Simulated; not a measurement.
# Cs2NaGaF6, a composed functional: a self-consistent calculation at fixed positions

Program: an electronic-structure code (development build), plane waves with its own PAW datasets. The cell is a known structure type with other elements put in, then strained and with its atoms displaced. It was generated, and needn't be a real material.

## Input

Lengths are in Å, energies in eV and positions fractional. Keys for the starting density, mixing and convergence are left out.

```yaml
crystal:
  lattice:
    - [-0.033243, 4.138843, 4.115191]
    - [4.181407, -0.076875, 4.158823]
    - [4.152697, 4.153765, -0.048165]
  atoms:
    - { symbol: Cs, position: [0.237232, 0.220389, 0.246335] }
    - { symbol: Cs, position: [0.747394, 0.74716, 0.736569] }
    - { symbol: Na, position: [0.496411, 0.497608, 0.501412] }
    - { symbol: Ga, position: [0.959086, 0.037384, 0.999109] }
    - { symbol: F, position: [0.774535, 0.227012, 0.239241] }
    - { symbol: F, position: [0.259808, 0.78703, 0.182496] }
    - { symbol: F, position: [0.219975, 0.783135, 0.75527] }
    - { symbol: F, position: [0.799898, 0.219043, 0.782868] }
    - { symbol: F, position: [0.209548, 0.24052, 0.788052] }
    - { symbol: F, position: [0.755367, 0.794909, 0.245494] }
kpoints:
  mp_grid: { grid: [4, 4, 4], shift: [0.0, 0.5, 0.0] }
magnetization:
  spin_polarized: false
scf:
  occupations: { method: fermi_dirac, width: 0.0118 }
  lower_state_search: "off"
hamiltonian:
  pseudopotentials: { kind: paw }
  xc: { exchange: rpbe, correlation: lyp }
basis:
  ecutwfc: 420
```

## Result

- Free energy: -21507.0389 eV per cell, -2150.7039 eV per atom (its zero depends on the PAW datasets)
- Energy extrapolated to zero smearing: -21507.0389 eV per cell
- Valence electrons: 82
- k-points at the start of the run: 32
- Spin: not polarised

Electrons near each atom are the smooth valence density's integral over a sphere (radii in Å: Cs 1.40, Na 1.40, Ga 1.40, F 0.96). The spheres may overlap, only waves up to 11 Å⁻¹ are summed, and the values aren't ionic charges.

| Atom | Electrons |
|---|---|
| Cs 1 | 6.80 |
| Cs 2 | 6.78 |
| Na 3 | 8.42 |
| Ga 4 | 14.33 |
| F 5 | 6.80 |
| F 6 | 6.74 |
| F 7 | 6.74 |
| F 8 | 6.94 |
| F 9 | 6.78 |
| F 10 | 6.77 |

Long-wave Fourier components of the smooth valence density, as its integral over the cell times exp(-iG·r), in electrons:

| h k l | d, Å | Re | Im |
|---|---|---|---|
| 0 1 0 | 4.880 | 10.9 | -2.77 |
| 0 0 1 | 4.836 | 9.05 | 0.37 |
| 1 0 0 | 4.812 | 8.68 | 2.33 |
| 1 1 1 | 4.761 | 8.01 | -0.68 |
| 1 0 1 | 4.184 | 21.1 | 3.15 |
| 0 1 1 | 4.183 | 20.0 | -5.20 |
| 1 1 0 | 4.160 | 20.7 | -3.68 |
| 0 1 -1 | 2.983 | 12.2 | -0.96 |
| 1 -1 0 | 2.980 | 10.6 | 7.62 |
| 1 0 -1 | 2.952 | 10.3 | -3.02 |
| 1 2 1 | 2.948 | 10.9 | 1.43 |
| 1 1 2 | 2.937 | 11.4 | -0.73 |
| 2 1 1 | 2.918 | 11.2 | 7.28 |
| 1 -1 1 | 2.547 | -0.90 | 4.69 |

This state isn't known to be the ground state.
